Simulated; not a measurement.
# Ti4O6, r2SCAN: a self-consistent calculation at fixed positions

Program: an electronic-structure code (development build), plane waves with its own PAW datasets. The cell is strained, with displaced atoms. It was generated, and needn't be a real material.

## Input

Lengths are in Å, energies in eV and positions fractional. Keys for the starting density, mixing and convergence are left out.

```yaml
crystal:
  lattice:
    - [5.55290021, 0.00584203, 0.08722001]
    - [3.04302317, 4.64269591, 0.0283529]
    - [3.1081523, 1.62579204, 4.43020985]
  atoms:
    - { symbol: Ti, position: [0.10552397, 0.09374334, 0.10089147], spin: 1.0 }
    - { symbol: Ti, position: [0.39732313, 0.40462986, 0.39406459], spin: 1.0 }
    - { symbol: Ti, position: [0.91208368, 0.89680281, 0.89732112], spin: 1.0 }
    - { symbol: Ti, position: [0.59084515, 0.60239556, 0.61017876], spin: 1.0 }
    - { symbol: O, position: [0.69836829, 0.80217694, 0.24798616], spin: 0.0 }
    - { symbol: O, position: [0.24983382, 0.70485372, 0.78951335], spin: 0.0 }
    - { symbol: O, position: [0.80650524, 0.24931139, 0.69029795], spin: 0.0 }
    - { symbol: O, position: [0.29058991, 0.20788927, 0.74450122], spin: 0.0 }
    - { symbol: O, position: [0.74706662, 0.31069825, 0.19610021], spin: 0.0 }
    - { symbol: O, position: [0.19739545, 0.75350527, 0.3022508], spin: 0.0 }
kpoints:
  mp_grid: { grid: [4, 4, 4], shift: [0.5, 0.5, 0.0] }
magnetization:
  spin_polarized: true
scf:
  occupations: { method: cold, width: 0.0222 }
hamiltonian:
  pseudopotentials: { kind: paw }
  xc: r2scan
basis:
  ecutwfc: 500
```

## Result

- Free energy: -13420.7653 eV per cell, -1342.0765 eV per atom (its zero depends on the PAW datasets)
- Energy extrapolated to zero smearing: -13420.7653 eV per cell
- Valence electrons: 84
- k-points at the start of the run: 32
- Spin: collinear
- Total spin moment of the cell: about 0.0 μB

Electrons near each atom are the smooth valence density's integral over a sphere (radii in Å: Ti 1.40, O 0.95). The spheres may overlap, only waves up to 11 Å⁻¹ are summed, and the values aren't ionic charges. The spin moments are the program's own, from other spheres that don't overlap.

| Atom | Electrons | Spin moment, μB |
|---|---|---|
| Ti 1 | 14.83 | -0.10 |
| Ti 2 | 15.04 | 0.12 |
| Ti 3 | 15.07 | 0.09 |
| Ti 4 | 14.92 | -0.12 |
| O 5 | 6.17 | 0.00 |
| O 6 | 6.53 | 0.00 |
| O 7 | 6.20 | 0.00 |
| O 8 | 6.24 | 0.00 |
| O 9 | 6.26 | 0.00 |
| O 10 | 6.33 | 0.00 |

Long-wave Fourier components of the smooth valence density, as its integral over the cell times exp(-iG·r), in electrons:

| h k l | d, Å | Re | Im |
|---|---|---|---|
| 1 1 1 | 4.677 | 0.38 | 0.12 |
| 0 0 1 | 4.388 | -0.26 | 0.30 |
| 0 1 0 | 4.357 | -0.18 | 0.80 |
| 1 0 0 | 4.302 | 0.45 | -1.47 |
| 1 0 1 | 3.886 | 19.8 | 0.87 |
| 0 1 1 | 3.816 | 19.1 | 0.13 |
| 1 1 0 | 3.795 | 20.6 | -0.68 |
| 1 1 2 | 2.819 | -30.6 | 0.09 |
| 1 2 1 | 2.768 | -29.5 | 0.47 |
| 2 1 1 | 2.765 | -29.5 | 0.09 |
| 0 1 -1 | 2.668 | 17.7 | 0.26 |
| 1 -1 0 | 2.636 | 17.8 | -0.32 |
| 1 0 -1 | 2.620 | 16.9 | -0.17 |
| 2 1 2 | 2.417 | 0.36 | 1.11 |

This state isn't known to be the ground state.
